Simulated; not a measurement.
# Ba2S4, a composed functional: a self-consistent calculation at fixed positions

Program: an electronic-structure code (development build), plane waves with its own PAW datasets. The cell matches entry 2106695 of the Crystallography Open Database, at 1.009 times its volume per atom.

## Input

Lengths are in Å, energies in eV and positions fractional. Keys for the starting density, mixing and convergence are left out.

```yaml
crystal:
  lattice:
    - [4.66405548, 2.37541314, 0.0]
    - [4.66405548, -2.37541314, 0.0]
    - [4.2865273, 0.0, -7.93769177]
  atoms:
    - { symbol: Ba, position: [0.1446, 0.8554, 0.75] }
    - { symbol: Ba, position: [0.8554, 0.1446, 0.25] }
    - { symbol: S, position: [0.5148, 0.8058, 0.9794] }
    - { symbol: S, position: [0.1942, 0.4852, 0.5206] }
    - { symbol: S, position: [0.4852, 0.1942, 0.0206] }
    - { symbol: S, position: [0.8058, 0.5148, 0.4794] }
kpoints:
  mp_grid: { grid: [5, 5, 3], shift: [0.5, 0.5, 0.5] }
magnetization:
  spin_polarized: false
scf:
  occupations: { method: methfessel_paxton, width: 0.0321 }
  lower_state_search: "off"
hamiltonian:
  pseudopotentials: { kind: paw }
  xc: { exchange: { pbe: 0.42, slater: 0.58 }, correlation: pbe }
basis:
  ecutwfc: 420
```

## Result

- Free energy: -15130.0599 eV per cell, -2521.6766 eV per atom (its zero depends on the PAW datasets)
- Energy extrapolated to zero smearing: -15130.0599 eV per cell
- Valence electrons: 44
- k-points at the start of the run: 24
- Spin: not polarised

Electrons near each atom are the smooth valence density's integral over a sphere (radii in Å: Ba 1.40, S 1.32). The spheres may overlap, only waves up to 11 Å⁻¹ are summed, and the values aren't ionic charges.

| Atom | Electrons |
|---|---|
| Ba 1 | 7.35 |
| Ba 2 | 7.35 |
| S 3 | 5.33 |
| S 4 | 5.33 |
| S 5 | 5.33 |
| S 6 | 5.33 |

Long-wave Fourier components of the smooth valence density, as its integral over the cell times exp(-iG·r), in electrons:

| h k l | d, Å | Re | Im |
|---|---|---|---|
| 0 1 0 | 4.112 | 1.56 | 0.00 |
| 1 0 0 | 4.112 | 1.56 | 0.00 |
| 1 1 0 | 4.104 | 4.00 | 0.00 |
| 0 1 1 | 4.068 | 0.96 | 0.00 |
| 1 0 1 | 4.068 | -0.96 | 0.00 |
| 0 0 2 | 3.969 | 4.15 | 0.00 |
| 1 1 2 | 3.937 | -12.9 | 0.00 |
| 0 1 -1 | 3.341 | 15.2 | 0.00 |
| 1 0 -1 | 3.341 | -15.2 | 0.00 |
| 0 1 2 | 3.271 | -10.1 | 0.00 |
| 1 0 2 | 3.271 | -10.1 | 0.00 |
| 1 2 1 | 2.582 | -2.03 | 0.00 |
| 2 1 1 | 2.582 | 2.03 | 0.00 |
| 0 1 -2 | 2.567 | -4.21 | 0.00 |

This state isn't known to be the ground state.
